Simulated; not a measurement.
# Te2CaI2, a composed functional: a self-consistent calculation at fixed positions

Program: an electronic-structure code (development build), plane waves with its own PAW datasets. The cell is a known structure type with other elements put in, at an estimated volume. It was generated, and needn't be a real material.

## Input

Lengths are in Å, energies in eV and positions fractional. Keys for the starting density, mixing and convergence are left out.

```yaml
crystal:
  lattice:
    - [5.135987, 0.0, 0.0]
    - [-2.567994, 4.447898, 0.0]
    - [0.0, 0.0, 8.650474]
  atoms:
    - { symbol: Te, position: [0.3333, 0.6667, 0.2583] }
    - { symbol: Te, position: [0.6667, 0.3333, 0.7417] }
    - { symbol: Ca, position: [0.0, 0.0, 0.0] }
    - { symbol: I, position: [0.3333, 0.6667, 0.6303] }
    - { symbol: I, position: [0.6667, 0.3333, 0.3697] }
kpoints:
  mp_grid: { grid: [4, 4, 2], shift: [0.0, 0.0, 0.0] }
magnetization:
  spin_polarized: false
scf:
  occupations: { method: fermi_dirac }
  lower_state_search: "off"
hamiltonian:
  pseudopotentials: { kind: paw }
  xc: { exchange: r2scan, correlation: pbe }
basis:
  ecutwfc: 500
```

## Result

- Free energy: -30864.4060 eV per cell, -6172.8812 eV per atom (its zero depends on the PAW datasets)
- Energy extrapolated to zero smearing: -30864.2718 eV per cell
- Valence electrons: 76
- k-points at the start of the run: 14
- Spin: not polarised

Electrons near each atom are the smooth valence density's integral over a sphere (radii in Å: Te 1.40, Ca 1.40, I 1.40). The spheres may overlap, only waves up to 11 Å⁻¹ are summed, and the values aren't ionic charges.

| Atom | Electrons |
|---|---|
| Te 1 | 13.98 |
| Te 2 | 13.98 |
| Ca 3 | 8.16 |
| I 4 | 15.03 |
| I 5 | 15.03 |

Long-wave Fourier components of the smooth valence density, as its integral over the cell times exp(-iG·r), in electrons:

| h k l | d, Å | Re | Im |
|---|---|---|---|
| 0 0 1 | 8.650 | -14.2 | 0.00 |
| 1 0 0 | 4.448 | -18.2 | 0.00 |
| 0 1 0 | 4.448 | -18.2 | 0.00 |
| 1 -1 0 | 4.448 | -18.3 | 0.00 |
| 0 0 2 | 4.325 | -18.7 | 0.00 |
| 1 0 1 | 3.956 | 11.2 | 0.00 |
| 1 0 -1 | 3.956 | 19.8 | 0.00 |
| 0 1 1 | 3.956 | 19.8 | 0.00 |
| 0 1 -1 | 3.956 | 11.2 | 0.00 |
| 1 -1 1 | 3.956 | 19.8 | 0.00 |
| 1 -1 -1 | 3.956 | 11.3 | 0.00 |
| 0 1 2 | 3.101 | 32.1 | 0.00 |
| 0 1 -2 | 3.101 | -0.31 | 0.00 |
| 1 0 2 | 3.101 | -0.31 | 0.00 |

This state isn't known to be the ground state.
